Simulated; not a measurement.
# SnPd2Sc, r2SCAN: a self-consistent calculation at fixed positions

Program: an electronic-structure code (development build), plane waves with its own PAW datasets. The cell is strained, with displaced atoms. It was generated, and needn't be a real material.

## Input

Lengths are in Å, energies in eV and positions fractional. Keys for the starting density, mixing and convergence are left out.

```yaml
crystal:
  lattice:
    - [0.007415, 3.232676, 3.305494]
    - [3.365444, 0.037335, 3.275574]
    - [3.421479, 3.258791, -0.0187]
  atoms:
    - { symbol: Sn, position: [0.413509, 0.499782, 0.554857] }
    - { symbol: Pd, position: [0.350593, 0.150458, 0.222054] }
    - { symbol: Pd, position: [0.835924, 0.726881, 0.748065] }
    - { symbol: Sc, position: [0.977192, 0.010717, 0.04845] }
kpoints:
  mp_grid: { grid: [5, 5, 5], shift: [0.5, 0.5, 0.0] }
magnetization:
  spin_polarized: false
scf:
  occupations: { method: fermi_dirac }
  lower_state_search: "off"
hamiltonian:
  pseudopotentials: { kind: paw }
  xc: r2scan
basis:
  ecutwfc: 500
```

## Result

- Free energy: -22152.2378 eV per cell, -5538.0594 eV per atom (its zero depends on the PAW datasets)
- Energy extrapolated to zero smearing: -22152.2091 eV per cell
- Valence electrons: 61
- k-points at the start of the run: 63
- Spin: not polarised

Electrons near each atom are the smooth valence density's integral over a sphere (radii in Å: Sn 1.40, Pd 1.40, Sc 1.40). The spheres may overlap, only waves up to 11 Å⁻¹ are summed, and the values aren't ionic charges.

| Atom | Electrons |
|---|---|
| Sn 1 | 12.70 |
| Pd 2 | 17.54 |
| Pd 3 | 17.65 |
| Sc 4 | 9.69 |

Long-wave Fourier components of the smooth valence density, as the integral over the cell of the density times exp(-iG·r), in electrons:

| h k l | d, Å | Re | Im |
|---|---|---|---|
| 0 0 1 | 3.852 | 0.18 | 1.25 |
| 1 1 1 | 3.825 | -9.71 | -2.87 |
| 1 0 0 | 3.812 | -1.93 | -3.23 |
| 0 1 0 | 3.768 | 3.73 | 1.90 |
| 0 1 1 | 3.389 | -6.51 | -16.8 |
| 1 1 0 | 3.300 | -9.82 | 10.0 |
| 1 0 1 | 3.227 | -6.67 | 12.4 |
| 1 0 -1 | 2.382 | 22.9 | -4.55 |
| 1 1 2 | 2.360 | 27.9 | -3.64 |
| 1 2 1 | 2.347 | 26.3 | 4.25 |
| 1 -1 0 | 2.315 | 19.8 | -10.1 |
| 2 1 1 | 2.311 | 22.8 | -7.42 |
| 0 1 -1 | 2.303 | 27.5 | 8.34 |
| 0 1 2 | 2.048 | -5.90 | -2.56 |

This state isn't known to be the ground state.
